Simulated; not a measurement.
# Tl4O2, r2SCAN: a self-consistent calculation at fixed positions

Program: an electronic-structure code (development build), plane waves with its own PAW datasets. The cell matches entry 1528007 of the Crystallography Open Database, at 1.046 times its volume per atom.

## Input

Lengths are in Å, energies in eV and positions fractional. Keys for the starting density, mixing and convergence are left out.

```yaml
crystal:
  lattice:
    - [1.784307, 3.090505, 0.0]
    - [-1.784307, 3.090505, 0.0]
    - [0.0, -2.060337, 12.802079]
  atoms:
    - { symbol: Tl, position: [0.29, 0.29, 0.87] }
    - { symbol: Tl, position: [0.71, 0.71, 0.13] }
    - { symbol: Tl, position: [0.123, 0.123, 0.369] }
    - { symbol: Tl, position: [0.877, 0.877, 0.631] }
    - { symbol: O, position: [0.417, 0.417, 0.251] }
    - { symbol: O, position: [0.583, 0.583, 0.749] }
kpoints:
  mp_grid: { grid: [6, 6, 2], shift: [0.0, 0.0, 0.0] }
magnetization:
  spin_polarized: false
scf:
  occupations: { method: fermi_dirac, width: 0.0397 }
  lower_state_search: "off"
hamiltonian:
  pseudopotentials: { kind: paw }
  xc: r2scan
basis:
  ecutwfc: 500
```

## Result

- Free energy: -46970.2574 eV per cell, -7828.3762 eV per atom (its zero depends on the PAW datasets)
- Energy extrapolated to zero smearing: -46970.2574 eV per cell
- Valence electrons: 64
- k-points at the start of the run: 26
- Spin: not polarised

Electrons near each atom are the smooth valence density's integral over a sphere (radii in Å: Tl 1.40, O 0.95). The spheres may overlap, only waves up to 11 Å⁻¹ are summed, and the values aren't ionic charges.

| Atom | Electrons |
|---|---|
| Tl 1 | 11.19 |
| Tl 2 | 11.19 |
| Tl 3 | 11.20 |
| Tl 4 | 11.20 |
| O 5 | 5.54 |
| O 6 | 5.54 |

Long-wave Fourier components of the smooth valence density, as its integral over the cell times exp(-iG·r), in electrons:

| h k l | d, Å | Re | Im |
|---|---|---|---|
| 0 0 1 | 12.802 | 0.03 | 0.00 |
| 0 0 2 | 6.401 | -14.4 | 0.00 |
| 0 0 3 | 4.267 | 0.42 | 0.00 |
| 0 0 4 | 3.200 | -19.8 | 0.00 |
| 0 1 0 | 3.081 | -1.38 | 0.00 |
| 1 0 0 | 3.081 | -1.38 | 0.00 |
| 1 1 -1 | 3.081 | -1.38 | 0.00 |
| 0 1 -1 | 3.051 | -7.45 | 0.00 |
| 1 0 -1 | 3.051 | -7.45 | 0.00 |
| 1 1 0 | 3.051 | -7.45 | 0.00 |
| 0 1 1 | 2.942 | -10.8 | 0.00 |
| 1 0 1 | 2.942 | -10.8 | 0.00 |
| 1 1 -2 | 2.942 | -10.8 | 0.00 |
| 0 1 -2 | 2.867 | -14.9 | 0.00 |

This state isn't known to be the ground state.
